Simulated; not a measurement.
# Zr4C2S2, PBE: a self-consistent calculation at fixed positions

Program: an electronic-structure code (development build), plane waves with its own PAW datasets. The cell is strained, with displaced atoms. It was generated, and needn't be a real material.

## Input

Lengths are in Å, energies in eV and positions fractional. Keys for the starting density, mixing and convergence are left out.

```yaml
crystal:
  lattice:
    - [1.690544, 2.885039, -0.019395]
    - [-1.760797, 2.9256, -0.06723]
    - [0.170578, -0.178344, 12.737968]
  atoms:
    - { symbol: Zr, position: [0.316383, 0.381472, 0.094514] }
    - { symbol: Zr, position: [0.708759, 0.623723, 0.604258] }
    - { symbol: Zr, position: [0.330978, 0.327185, 0.409507] }
    - { symbol: Zr, position: [0.643209, 0.736581, 0.893861] }
    - { symbol: C, position: [0.927565, 0.035751, 0.000557] }
    - { symbol: C, position: [0.933984, 0.04825, 0.498684] }
    - { symbol: S, position: [0.649315, 0.673609, 0.259158] }
    - { symbol: S, position: [0.339033, 0.353544, 0.748651] }
kpoints:
  mp_grid: { grid: [6, 6, 2], shift: [0.0, 0.0, 0.5] }
magnetization:
  spin_polarized: false
scf:
  occupations: { method: fermi_dirac }
  lower_state_search: "off"
hamiltonian:
  pseudopotentials: { kind: paw }
  xc: pbe
basis:
  ecutwfc: 420
```

## Result

- Free energy: -19051.0817 eV per cell, -2381.3852 eV per atom (its zero depends on the PAW datasets)
- Energy extrapolated to zero smearing: -19051.0570 eV per cell
- Valence electrons: 68
- k-points at the start of the run: 36
- Spin: not polarised

Electrons near each atom are the smooth valence density's integral over a sphere (radii in Å: Zr 1.40, C 1.06, S 1.32). The spheres may overlap, only waves up to 11 Å⁻¹ are summed, and the values aren't ionic charges.

| Atom | Electrons |
|---|---|
| Zr 1 | 10.17 |
| Zr 2 | 10.24 |
| Zr 3 | 10.28 |
| Zr 4 | 10.20 |
| C 5 | 3.88 |
| C 6 | 3.93 |
| S 7 | 5.43 |
| S 8 | 5.55 |

Long-wave Fourier components of the smooth valence density, as the integral over the cell of the density times exp(-iG·r), in electrons:

| h k l | d, Å | Re | Im |
|---|---|---|---|
| 0 0 1 | 12.730 | -0.63 | 1.44 |
| 0 0 2 | 6.365 | 10.2 | 0.40 |
| 0 0 3 | 4.244 | -0.05 | -1.19 |
| 0 0 4 | 3.183 | -8.60 | -0.38 |
| 0 1 0 | 2.997 | -9.91 | -0.24 |
| 0 1 -1 | 2.942 | 8.49 | 1.86 |
| 1 0 0 | 2.936 | -8.71 | 1.69 |
| 1 1 0 | 2.904 | -9.22 | 2.20 |
| 0 1 1 | 2.893 | -4.84 | 3.00 |
| 1 0 1 | 2.866 | -8.59 | -1.15 |
| 1 0 -1 | 2.856 | 6.29 | -0.79 |
| 1 1 -1 | 2.849 | -6.25 | 3.02 |
| 1 1 1 | 2.814 | 6.36 | 0.26 |
| 0 1 -2 | 2.752 | 3.90 | -7.09 |

This state isn't known to be the ground state.
